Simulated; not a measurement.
# SiTmRh3, r2SCAN: a self-consistent calculation at fixed positions

Program: an electronic-structure code (development build), plane waves with its own PAW datasets. The cell is a slab in vacuum. It was generated, and needn't be a real material.

## Input

Lengths are in Å, energies in eV and positions fractional. Keys for the starting density, mixing and convergence are left out.

```yaml
crystal:
  lattice:
    - [5.936229, 0.0, 0.0]
    - [0.009576, -4.25998, 0.0]
    - [0.0, 0.0, 18.65693474]
  atoms:
    - { symbol: Si, position: [0.377178, 0.517315, 0.45559467] }
    - { symbol: Tm, position: [0.890454, 0.022684, 0.46533956], spin: 2.0 }
    - { symbol: Rh, position: [0.40114, 0.967899, 0.45738652], spin: 1.0 }
    - { symbol: Rh, position: [0.617924, 0.525996, 0.53904545], spin: 1.0 }
    - { symbol: Rh, position: [0.15097, 0.550589, 0.54440533], spin: 1.0 }
kpoints:
  mp_grid: { grid: [3, 4, 1], shift: [0.0, 0.0, 0.0] }
magnetization:
  spin_polarized: true
scf:
  occupations: { method: fermi_dirac }
hamiltonian:
  pseudopotentials: { kind: paw }
  xc: r2scan
efield:
  axis: 3
  dipole_correction: true
basis:
  ecutwfc: 500
```

## Result

- Free energy: -32804.0673 eV per cell, -6560.8135 eV per atom (its zero depends on the PAW datasets)
- Energy extrapolated to zero smearing: -32803.9655 eV per cell
- Valence electrons: 78
- k-points at the start of the run: 7
- Spin: collinear
- Total spin moment of the cell: about 1.9 μB

Electrons near each atom are the smooth valence density's integral over a sphere (radii in Å: Si 1.40, Tm 1.40, Rh 1.40). The spheres may overlap, only waves up to 11 Å⁻¹ are summed, and the values aren't ionic charges. The spin moments are the program's own, from other spheres that don't overlap.

| Atom | Electrons | Spin moment, μB |
|---|---|---|
| Si 1 | 5.27 | 0.00 |
| Tm 2 | 20.68 | 1.63 |
| Rh 3 | 16.69 | 0.04 |
| Rh 4 | 16.30 | 0.07 |
| Rh 5 | 16.25 | 0.08 |

Long-wave Fourier components of the smooth valence density, as its integral over the cell times exp(-iG·r), in electrons:

| h k l | d, Å | Re | Im |
|---|---|---|---|
| 0 0 1 | 18.657 | -74.5 | -1.69 |
| 0 0 2 | 9.329 | 64.6 | 3.11 |
| 0 0 3 | 6.219 | -50.5 | -4.16 |
| 1 0 0 | 5.936 | -1.14 | -0.10 |
| 1 0 1 | 5.657 | 1.60 | -0.03 |
| 1 0 -1 | 5.657 | 0.14 | -0.49 |
| 1 0 2 | 5.008 | -1.68 | 1.04 |
| 1 0 -2 | 5.008 | 1.37 | 1.35 |
| 0 0 4 | 4.664 | 34.3 | 4.88 |
| 1 0 3 | 4.294 | 1.63 | -2.80 |
| 1 0 -3 | 4.294 | -3.11 | -1.98 |
| 0 1 0 | 4.260 | 3.33 | 6.78 |
| 0 1 1 | 4.153 | -4.83 | -19.7 |
| 0 1 -1 | 4.153 | -2.02 | 6.84 |

This state isn't known to be the ground state. An open f shell has many self-consistent states, and a run often ends in a higher one.
